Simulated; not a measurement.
# GaNi, a composed functional: a self-consistent calculation at fixed positions

Program: an electronic-structure code (development build), plane waves with its own PAW datasets. The cell is a known structure type with other elements put in, at an estimated volume. It was generated, and needn't be a real material.

## Input

Lengths are in Å, energies in eV and positions fractional. Keys for the starting density, mixing and convergence are left out.

```yaml
crystal:
  lattice:
    - [2.914907, 0.0, 0.0]
    - [0.0, 2.914907, 0.0]
    - [0.0, 0.0, 2.914907]
  atoms:
    - { symbol: Ga, position: [0.5, 0.5, 0.5] }
    - { symbol: Ni, position: [0.0, 0.0, 0.0] }
kpoints:
  mp_grid: { grid: [6, 6, 6], shift: [0.0, 0.0, 0.0] }
magnetization:
  spin_polarized: false
scf:
  occupations: { method: fermi_dirac }
  lower_state_search: "off"
hamiltonian:
  pseudopotentials: { kind: paw }
  xc: { exchange: { slater: 0.75, b88: 0.25 }, correlation: pbe }
basis:
  ecutwfc: 420
```

## Result

- Free energy: -9472.8699 eV per cell, -4736.4349 eV per atom (its zero depends on the PAW datasets)
- Energy extrapolated to zero smearing: -9472.8497 eV per cell
- Valence electrons: 31
- k-points at the start of the run: 20
- Spin: not polarised

Electrons near each atom are the smooth valence density's integral over a sphere (radii in Å: Ga 1.40, Ni 1.38). The spheres may overlap, only waves up to 11 Å⁻¹ are summed, and the values aren't ionic charges.

| Atom | Electrons |
|---|---|
| Ga 1 | 12.57 |
| Ni 2 | 18.06 |

Long-wave Fourier components of the smooth valence density, as its integral over the cell times exp(-iG·r), in electrons:

| h k l | d, Å | Re | Im |
|---|---|---|---|
| 0 0 1 | 2.915 | 4.50 | 0.00 |
| 0 1 0 | 2.915 | 4.50 | 0.00 |
| 1 0 0 | 2.915 | 4.50 | 0.00 |
| 0 1 1 | 2.061 | 17.8 | 0.00 |
| 0 1 -1 | 2.061 | 17.8 | 0.00 |
| 1 0 1 | 2.061 | 17.8 | 0.00 |
| 1 0 -1 | 2.061 | 17.8 | 0.00 |
| 1 1 0 | 2.061 | 17.8 | 0.00 |
| 1 -1 0 | 2.061 | 17.8 | 0.00 |
| 1 1 1 | 1.683 | 2.91 | 0.00 |
| 1 1 -1 | 1.683 | 2.91 | 0.00 |
| 1 -1 1 | 1.683 | 2.91 | 0.00 |
| 1 -1 -1 | 1.683 | 2.91 | 0.00 |
| 0 0 2 | 1.458 | 12.8 | 0.00 |

This state isn't known to be the ground state.
